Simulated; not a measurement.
# S6O2N4, r2SCAN: a self-consistent calculation at fixed positions

Program: an electronic-structure code (development build), plane waves with its own PAW datasets. The cell matches entry 7005890 of the Crystallography Open Database, at 1.004 times its volume per atom.

## Input

Lengths are in Å, energies in eV and positions fractional. Keys for the starting density, mixing and convergence are left out.

```yaml
crystal:
  lattice:
    - [3.814233, 4.621947, 0.0]
    - [3.814233, -4.621947, 0.0]
    - [3.086309, 0.0, -6.350355]
  atoms:
    - { symbol: S, position: [0.43921, 0.26627, 0.79148] }
    - { symbol: S, position: [0.26627, 0.43921, 0.29148] }
    - { symbol: O, position: [0.21939, 0.17341, 0.9832] }
    - { symbol: O, position: [0.17341, 0.21939, 0.4832] }
    - { symbol: S, position: [0.44613, 0.96119, 0.67191] }
    - { symbol: S, position: [0.96119, 0.44613, 0.17191] }
    - { symbol: "N", position: [0.60669, 0.83671, 0.8006] }
    - { symbol: "N", position: [0.83671, 0.60669, 0.3006] }
    - { symbol: S, position: [0.74182, 0.99412, 0.90207] }
    - { symbol: S, position: [0.99412, 0.74182, 0.40207] }
    - { symbol: "N", position: [0.67724, 0.24376, 0.8605] }
    - { symbol: "N", position: [0.24376, 0.67724, 0.3605] }
kpoints:
  mp_grid: { grid: [3, 3, 3], shift: [0.5, 0.5, 0.5] }
magnetization:
  spin_polarized: false
scf:
  occupations: { method: gaussian, width: 0.1387 }
  lower_state_search: "off"
hamiltonian:
  pseudopotentials: { kind: paw }
  xc: r2scan
basis:
  ecutwfc: 500
```

## Result

- Free energy: -8104.4662 eV per cell, -675.3722 eV per atom (its zero depends on the PAW datasets)
- Energy extrapolated to zero smearing: -8104.4662 eV per cell
- Valence electrons: 68
- k-points at the start of the run: 10
- Spin: not polarised

Electrons near each atom are the smooth valence density's integral over a sphere (radii in Å: S 1.32, O 0.95, N 1.02). The spheres may overlap, only waves up to 11 Å⁻¹ are summed, and the values aren't ionic charges.

| Atom | Electrons |
|---|---|
| S 1 | 6.97 |
| S 2 | 6.97 |
| O 3 | 5.88 |
| O 4 | 5.88 |
| S 5 | 5.73 |
| S 6 | 5.73 |
| N 7 | 5.23 |
| N 8 | 5.23 |
| S 9 | 6.48 |
| S 10 | 6.48 |
| N 11 | 5.26 |
| N 12 | 5.26 |

Long-wave Fourier components of the smooth valence density, as its integral over the cell times exp(-iG·r), in electrons:

| h k l | d, Å | Re | Im |
|---|---|---|---|
| 0 1 0 | 5.509 | 0.37 | -6.10 |
| 1 0 0 | 5.509 | 0.37 | -6.10 |
| 0 1 1 | 5.152 | 13.3 | 10.8 |
| 1 0 1 | 5.152 | -13.3 | -10.8 |
| 1 -1 0 | 4.622 | -0.97 | 0.00 |
| 1 -1 1 | 3.737 | -2.10 | 1.69 |
| 1 -1 -1 | 3.737 | 2.10 | 1.69 |
| 0 1 -1 | 3.585 | -2.26 | -23.5 |
| 1 0 -1 | 3.585 | 2.26 | 23.5 |
| 1 1 0 | 3.430 | -14.8 | 3.10 |
| 0 1 2 | 3.297 | 5.30 | -8.58 |
| 1 0 2 | 3.297 | 5.30 | -8.58 |
| 0 0 2 | 3.175 | -3.71 | 15.8 |
| 1 1 2 | 3.102 | -9.31 | -1.89 |

This state isn't known to be the ground state.
